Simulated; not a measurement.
# Br2Bi2O6, a composed functional: a self-consistent calculation at fixed positions

Program: an electronic-structure code (development build), plane waves with its own PAW datasets. The cell is a known structure type with other elements put in, at an estimated volume. It was generated, and needn't be a real material.

## Input

Lengths are in Å, energies in eV and positions fractional. Keys for the starting density, mixing and convergence are left out.

```yaml
crystal:
  lattice:
    - [2.983329, 2.974462, 4.199811]
    - [2.983329, -2.974462, 4.199811]
    - [3.016865, 2.974462, -4.199811]
  atoms:
    - { symbol: Br, position: [0.249, 0.5034, 0.2544] }
    - { symbol: Br, position: [0.751, 0.4966, 0.7456] }
    - { symbol: Bi, position: [0.0, 0.0, 0.0] }
    - { symbol: Bi, position: [0.5, 0.0, 0.5] }
    - { symbol: O, position: [0.2611, 0.0664, 0.8053] }
    - { symbol: O, position: [0.7389, 0.9336, 0.1947] }
    - { symbol: O, position: [0.22253, 0.0043, 0.29777] }
    - { symbol: O, position: [0.29347, 0.4797, 0.70223] }
    - { symbol: O, position: [0.77747, 0.9957, 0.70223] }
    - { symbol: O, position: [0.70653, 0.5203, 0.29777] }
kpoints:
  mp_grid: { grid: [4, 4, 4], shift: [0.5, 0.5, 0.5] }
magnetization:
  spin_polarized: false
scf:
  occupations: { method: fermi_dirac }
  lower_state_search: "off"
hamiltonian:
  pseudopotentials: { kind: paw }
  xc:
    exchange: { pbe: { weight: 1.0, kappa: 0.729, mu: 0.2456 } }
    correlation: pbe
total_charge: -2
basis:
  ecutwfc: 420
```

## Result

- Free energy: -33848.5680 eV per cell, -3384.8568 eV per atom (its zero depends on the PAW datasets)
- Energy extrapolated to zero smearing: -33848.3682 eV per cell
- Valence electrons: 82
- k-points at the start of the run: 22
- Spin: not polarised

Electrons near each atom are the smooth valence density's integral over a sphere (radii in Å: Br 1.40, Bi 1.40, O 0.95). The spheres may overlap, only waves up to 11 Å⁻¹ are summed, and the values aren't ionic charges.

| Atom | Electrons |
|---|---|
| Br 1 | 5.98 |
| Br 2 | 5.98 |
| Bi 3 | 12.86 |
| Bi 4 | 13.46 |
| O 5 | 5.66 |
| O 6 | 5.66 |
| O 7 | 5.66 |
| O 8 | 5.66 |
| O 9 | 5.66 |
| O 10 | 5.66 |

Long-wave Fourier components of the smooth valence density, as its integral over the cell times exp(-iG·r), in electrons:

| h k l | d, Å | Re | Im |
|---|---|---|---|
| 0 0 1 | 4.892 | -2.99 | 0.00 |
| 1 1 0 | 4.873 | -1.79 | 0.00 |
| 0 1 -1 | 4.855 | -1.75 | 0.00 |
| 1 0 0 | 4.855 | -1.75 | 0.00 |
| 0 1 0 | 4.224 | 21.2 | 0.00 |
| 1 0 1 | 4.224 | 21.2 | 0.00 |
| 1 1 -1 | 4.200 | 20.1 | 0.00 |
| 1 1 1 | 3.000 | 9.54 | 0.00 |
| 0 1 -2 | 2.983 | 12.8 | 0.00 |
| 1 0 -1 | 2.983 | 12.8 | 0.00 |
| 1 -1 1 | 2.974 | 12.0 | 0.00 |
| 1 2 -1 | 2.974 | 13.0 | 0.00 |
| 2 1 0 | 2.974 | 13.0 | 0.00 |
| 0 1 1 | 2.555 | 6.46 | 0.00 |

This state isn't known to be the ground state.
